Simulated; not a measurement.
# CdCe2, PBE: a self-consistent calculation at fixed positions

Program: an electronic-structure code (development build), plane waves with its own PAW datasets. The cell is a known structure type with other elements put in, then strained and with its atoms displaced. It was generated, and needn't be a real material.

## Input

Lengths are in Å, energies in eV and positions fractional. Keys for the starting density, mixing and convergence are left out.

```yaml
crystal:
  lattice:
    - [-0.110307, 4.148082, -0.089766]
    - [4.176846, -0.110307, 0.048506]
    - [1.946976, 2.178584, -7.585821]
  atoms:
    - { symbol: Cd, position: [0.006839, 0.006071, 0.002661] }
    - { symbol: Ce, position: [0.373927, 0.388154, 0.260053] }
    - { symbol: Ce, position: [0.634283, 0.622661, 0.750349] }
kpoints:
  mp_grid: { grid: [5, 5, 3], shift: [0.5, 0.5, 0.0] }
magnetization:
  spin_polarized: false
scf:
  occupations: { method: fermi_dirac }
  lower_state_search: "off"
hamiltonian:
  pseudopotentials: { kind: paw }
  xc: pbe
basis:
  ecutwfc: 420
```

## Result

- Free energy: -21404.4500 eV per cell, -7134.8167 eV per atom (its zero depends on the PAW datasets)
- Energy extrapolated to zero smearing: -21404.0566 eV per cell
- Valence electrons: 44
- k-points at the start of the run: 38
- Spin: not polarised

Electrons near each atom are the smooth valence density's integral over a sphere (radii in Å: Cd 1.40, Ce 1.40). The spheres may overlap, only waves up to 11 Å⁻¹ are summed, and the values aren't ionic charges.

| Atom | Electrons |
|---|---|
| Cd 1 | 18.72 |
| Ce 2 | 9.21 |
| Ce 3 | 9.21 |

Long-wave Fourier components of the smooth valence density, as its integral over the cell times exp(-iG·r), in electrons:

| h k l | d, Å | Re | Im |
|---|---|---|---|
| 0 0 1 | 7.559 | 18.1 | -0.29 |
| 0 1 0 | 4.044 | 5.95 | -0.27 |
| 1 0 1 | 4.037 | 6.38 | -0.40 |
| 0 1 1 | 4.000 | 7.18 | -0.29 |
| 1 0 0 | 3.952 | 6.74 | -0.44 |
| 0 0 2 | 3.779 | 2.94 | 0.30 |
| 1 0 2 | 3.267 | 21.6 | -1.76 |
| 0 1 -1 | 3.248 | 21.2 | -0.31 |
| 0 1 2 | 3.180 | 21.6 | -1.76 |
| 1 0 -1 | 3.136 | 21.1 | -0.31 |
| 1 -1 0 | 3.019 | 22.7 | 0.01 |
| 1 1 1 | 2.865 | 21.4 | -2.05 |
| 1 -1 1 | 2.849 | 13.3 | -0.29 |
| 1 -1 -1 | 2.760 | 11.7 | 0.11 |

This state isn't known to be the ground state.
